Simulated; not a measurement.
# Rb2Au2Mo2, a composed functional: a self-consistent calculation at fixed positions

Program: an electronic-structure code (development build), plane waves with its own PAW datasets. The cell is a known structure type with other elements put in, at an estimated volume. It was generated, and needn't be a real material.

## Input

Lengths are in Å, energies in eV and positions fractional. Keys for the starting density, mixing and convergence are left out.

```yaml
crystal:
  lattice:
    - [3.22271912, 3.94114465, 0.0]
    - [3.22271912, -3.94114465, 0.0]
    - [0.0, 0.0, -6.40369195]
  atoms:
    - { symbol: Rb, position: [0.3753, 0.6247, 0.75] }
    - { symbol: Rb, position: [0.6247, 0.3753, 0.25] }
    - { symbol: Au, position: [0.0, 0.0, 0.0] }
    - { symbol: Au, position: [0.0, 0.0, 0.5] }
    - { symbol: Mo, position: [0.8, 0.2, 0.75] }
    - { symbol: Mo, position: [0.2, 0.8, 0.25] }
kpoints:
  mp_grid: { grid: [4, 4, 3], shift: [0.5, 0.5, 0.5] }
magnetization:
  spin_polarized: false
scf:
  occupations: { method: methfessel_paxton, width: 0.0134 }
  lower_state_search: "off"
hamiltonian:
  pseudopotentials: { kind: paw }
  xc:
    exchange: { pbe: { weight: 1.0, kappa: 0.611, mu: 0.176 } }
    correlation: { pbe: { weight: 1.0, beta: 0.0516 } }
basis:
  ecutwfc: 420
```

## Result

- Free energy: -42503.4118 eV per cell, -7083.9020 eV per atom (its zero depends on the PAW datasets)
- Energy extrapolated to zero smearing: -42503.4118 eV per cell
- Valence electrons: 84
- k-points at the start of the run: 12
- Spin: not polarised

Electrons near each atom are the smooth valence density's integral over a sphere (radii in Å: Rb 1.40, Au 1.40, Mo 1.40). The spheres may overlap, only waves up to 11 Å⁻¹ are summed, and the values aren't ionic charges.

| Atom | Electrons |
|---|---|
| Rb 1 | 7.53 |
| Rb 2 | 7.53 |
| Au 3 | 18.35 |
| Au 4 | 18.35 |
| Mo 5 | 13.05 |
| Mo 6 | 13.05 |

Long-wave Fourier components of the smooth valence density, as its integral over the cell times exp(-iG·r), in electrons:

| h k l | d, Å | Re | Im |
|---|---|---|---|
| 0 1 0 | 4.990 | 29.3 | 0.00 |
| 1 0 0 | 4.990 | 29.3 | 0.00 |
| 1 -1 0 | 3.941 | 12.8 | 0.00 |
| 0 1 1 | 3.936 | 10.6 | 0.00 |
| 0 1 -1 | 3.936 | -10.6 | 0.00 |
| 1 0 1 | 3.936 | -10.6 | 0.00 |
| 1 0 -1 | 3.936 | 10.6 | 0.00 |
| 1 -1 1 | 3.356 | -19.7 | 0.00 |
| 1 -1 -1 | 3.356 | 19.7 | 0.00 |
| 1 1 0 | 3.223 | 50.3 | 0.00 |
| 0 0 2 | 3.202 | -0.68 | 0.00 |
| 0 1 2 | 2.695 | 21.7 | 0.00 |
| 0 1 -2 | 2.695 | 21.7 | 0.00 |
| 1 0 2 | 2.695 | 21.7 | 0.00 |

This state isn't known to be the ground state.
